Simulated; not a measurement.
# Ag2S4Fe2, r2SCAN: a self-consistent calculation at fixed positions

Program: an electronic-structure code (development build), plane waves with its own PAW datasets. The cell is strained, with displaced atoms. It was generated, and needn't be a real material.

## Input

Lengths are in Å, energies in eV and positions fractional. Keys for the starting density, mixing and convergence are left out.

```yaml
crystal:
  lattice:
    - [-0.005822, 5.771337, 0.037251]
    - [5.809967, -0.005822, 0.023392]
    - [2.880788, 2.848863, -5.236264]
  atoms:
    - { symbol: Ag, position: [0.999385, 0.995957, 0.98956] }
    - { symbol: Ag, position: [0.741435, 0.259891, 0.487438] }
    - { symbol: S, position: [0.384249, 0.421758, 0.739585] }
    - { symbol: S, position: [0.588504, 0.134931, 0.25202] }
    - { symbol: S, position: [0.873708, 0.83203, 0.750756] }
    - { symbol: S, position: [0.158585, 0.614794, 0.254288] }
    - { symbol: Fe, position: [0.499402, 0.49536, 0.992272] }
    - { symbol: Fe, position: [0.240848, 0.747707, 0.507719] }
kpoints:
  mp_grid: { grid: [4, 4, 4], shift: [0.0, 0.0, 0.0] }
magnetization:
  spin_polarized: true
scf:
  occupations: { method: tetrahedron }
hamiltonian:
  pseudopotentials: { kind: paw }
  xc: r2scan
basis:
  ecutwfc: 500
```

## Result

- Free energy: -27806.1848 eV per cell, -3475.7731 eV per atom (its zero depends on the PAW datasets)
- Valence electrons: 94
- k-points at the start of the run: 36
- Spin: collinear
- Total spin moment of the cell: about 0.0 μB

Electrons near each atom are the smooth valence density's integral over a sphere (radii in Å: Ag 1.40, S 1.32, Fe 1.40). The spheres may overlap, only waves up to 11 Å⁻¹ are summed, and the values aren't ionic charges. The spin moments are the program's own, from other spheres that don't overlap.

| Atom | Electrons | Spin moment, μB |
|---|---|---|
| Ag 1 | 17.96 | 0.00 |
| Ag 2 | 18.04 | 0.00 |
| S 3 | 5.45 | -0.01 |
| S 4 | 5.41 | -0.01 |
| S 5 | 5.43 | 0.01 |
| S 6 | 5.38 | 0.01 |
| Fe 7 | 15.43 | -3.48 |
| Fe 8 | 15.36 | 3.51 |

Long-wave Fourier components of the smooth valence density, as its integral over the cell times exp(-iG·r), in electrons:

| h k l | d, Å | Re | Im |
|---|---|---|---|
| 0 0 1 | 5.266 | -0.44 | 1.11 |
| 0 1 0 | 5.105 | -0.97 | -0.97 |
| 1 0 0 | 5.089 | 0.75 | 1.23 |
| 0 1 1 | 5.070 | -0.25 | 1.60 |
| 1 0 1 | 5.034 | 3.00 | -0.39 |
| 1 -1 0 | 4.099 | 0.19 | -3.12 |
| 1 1 1 | 4.090 | 0.15 | 1.09 |
| 1 1 0 | 3.254 | 50.2 | 13.1 |
| 1 -1 -1 | 3.240 | 49.7 | -12.0 |
| 1 -1 1 | 3.229 | 49.6 | 14.7 |
| 1 1 2 | 3.207 | 49.2 | -6.11 |
| 1 0 -1 | 3.017 | 0.98 | -2.32 |
| 0 1 -1 | 3.016 | 5.45 | 1.90 |
| 0 1 2 | 2.994 | 4.54 | -1.44 |

This state isn't known to be the ground state.
